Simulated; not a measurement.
# O8Y2Mn2, r2SCAN: a self-consistent calculation at fixed positions

Program: an electronic-structure code (development build), plane waves with its own PAW datasets. The cell is a known structure type with other elements put in, at an estimated volume. It was generated, and needn't be a real material.

## Input

Lengths are in Å, energies in eV and positions fractional. Keys for the starting density, mixing and convergence are left out.

```yaml
crystal:
  lattice:
    - [3.439676, 5.3499, 0.0]
    - [3.439676, -5.3499, 0.0]
    - [3.602397, 0.0, -3.721282]
  atoms:
    - { symbol: O, position: [0.286, 0.2024, 0.6626] }
    - { symbol: O, position: [0.7976, 0.714, 0.8374] }
    - { symbol: O, position: [0.714, 0.7976, 0.3374] }
    - { symbol: O, position: [0.2024, 0.286, 0.1626] }
    - { symbol: "Y", position: [0.6212, 0.3788, 0.75] }
    - { symbol: "Y", position: [0.3788, 0.6212, 0.25] }
    - { symbol: Mn, position: [0.1445, 0.8555, 0.75] }
    - { symbol: Mn, position: [0.8555, 0.1445, 0.25] }
    - { symbol: O, position: [0.5738, 0.01, 0.7032] }
    - { symbol: O, position: [0.99, 0.4262, 0.7968] }
    - { symbol: O, position: [0.4262, 0.99, 0.2968] }
    - { symbol: O, position: [0.01, 0.5738, 0.2032] }
kpoints:
  mp_grid: { grid: [4, 4, 5], shift: [0.5, 0.5, 0.0] }
magnetization:
  spin_polarized: false
scf:
  occupations: { method: cold, width: 0.081 }
  lower_state_search: "off"
hamiltonian:
  pseudopotentials: { kind: paw }
  xc: r2scan
basis:
  ecutwfc: 500
```

## Result

- Free energy: -20082.7006 eV per cell, -1673.5584 eV per atom (its zero depends on the PAW datasets)
- Energy extrapolated to zero smearing: -20082.6992 eV per cell
- Valence electrons: 100
- k-points at the start of the run: 26
- Spin: not polarised

Electrons near each atom are the smooth valence density's integral over a sphere (radii in Å: O 0.95, Y 1.40, Mn 1.40). The spheres may overlap, only waves up to 11 Å⁻¹ are summed, and the values aren't ionic charges.

| Atom | Electrons |
|---|---|
| O 1 | 5.69 |
| O 2 | 5.69 |
| O 3 | 5.69 |
| O 4 | 5.69 |
| Y 5 | 9.01 |
| Y 6 | 9.01 |
| Mn 7 | 15.69 |
| Mn 8 | 15.69 |
| O 9 | 5.68 |
| O 10 | 5.68 |
| O 11 | 5.68 |
| O 12 | 5.68 |

Long-wave Fourier components of the smooth valence density, as its integral over the cell times exp(-iG·r), in electrons:

| h k l | d, Å | Re | Im |
|---|---|---|---|
| 1 -1 0 | 5.350 | -6.70 | 0.00 |
| 0 1 1 | 4.650 | -12.7 | 0.00 |
| 1 0 1 | 4.650 | 12.7 | 0.00 |
| 0 1 0 | 4.487 | 6.15 | 0.00 |
| 1 0 0 | 4.487 | 6.15 | 0.00 |
| 1 -1 1 | 3.055 | 31.6 | 0.00 |
| 1 -1 -1 | 3.055 | -31.6 | 0.00 |
| 1 -2 -1 | 2.934 | -6.84 | 0.00 |
| 2 -1 1 | 2.934 | 6.84 | 0.00 |
| 1 -2 0 | 2.892 | -13.5 | 0.00 |
| 2 -1 0 | 2.892 | -13.5 | 0.00 |
| 2 0 1 | 2.891 | 28.8 | 0.00 |
| 0 2 1 | 2.891 | -28.8 | 0.00 |
| 2 -2 0 | 2.675 | -6.16 | 0.00 |

This state isn't known to be the ground state.
